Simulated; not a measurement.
# ScB2, PBE: a self-consistent calculation at fixed positions

Program: an electronic-structure code (development build), plane waves with its own PAW datasets. The cell is a known structure type with other elements put in, then strained and with its atoms displaced. It was generated, and needn't be a real material.

## Input

Lengths are in Å, energies in eV and positions fractional. Keys for the starting density, mixing and convergence are left out.

```yaml
crystal:
  lattice:
    - [1.569787, 2.653464, 0.003807]
    - [-1.395937, 2.553092, -0.007893]
    - [0.0145, -0.002924, 3.754157]
  atoms:
    - { symbol: Sc, position: [0.008025, 0.067507, 0.02002] }
    - { symbol: B, position: [0.340154, 0.311584, 0.525657] }
    - { symbol: B, position: [0.619617, 0.721496, 0.519111] }
kpoints:
  mp_grid: { grid: [7, 7, 5], shift: [0.0, 0.5, 0.5] }
magnetization:
  spin_polarized: false
scf:
  occupations: { method: fermi_dirac }
  lower_state_search: "off"
hamiltonian:
  pseudopotentials: { kind: paw }
  xc: pbe
basis:
  ecutwfc: 420
```

## Result

- Free energy: -2449.0473 eV per cell, -816.3491 eV per atom (its zero depends on the PAW datasets)
- Energy extrapolated to zero smearing: -2449.0286 eV per cell
- Valence electrons: 17
- k-points at the start of the run: 123
- Spin: not polarised

Electrons near each atom are the smooth valence density's integral over a sphere (radii in Å: Sc 1.40, B 1.15). The spheres may overlap, only waves up to 11 Å⁻¹ are summed, and the values aren't ionic charges.

| Atom | Electrons |
|---|---|
| Sc 1 | 9.98 |
| B 2 | 3.48 |
| B 3 | 3.49 |

Long-wave Fourier components of the smooth valence density, as its integral over the cell times exp(-iG·r), in electrons:

| h k l | d, Å | Re | Im |
|---|---|---|---|
| 0 0 1 | 3.754 | 3.71 | -0.41 |
| 1 0 0 | 2.650 | 4.11 | -0.49 |
| 1 1 0 | 2.599 | 3.64 | -2.59 |
| 0 1 0 | 2.501 | 4.37 | -2.16 |
| 1 0 1 | 2.171 | 5.49 | -0.81 |
| 1 0 -1 | 2.159 | 5.41 | 0.59 |
| 1 1 -1 | 2.139 | 5.03 | -1.37 |
| 1 1 1 | 2.135 | 4.47 | -2.60 |
| 0 1 -1 | 2.089 | 4.37 | -1.25 |
| 0 1 1 | 2.074 | 3.93 | -2.30 |
| 0 0 2 | 1.877 | 4.35 | -1.15 |
| 2 1 0 | 1.541 | 2.41 | -1.23 |
| 1 0 2 | 1.536 | 2.25 | -0.73 |
| 1 0 -2 | 1.527 | 2.32 | 0.43 |

This state isn't known to be the ground state.
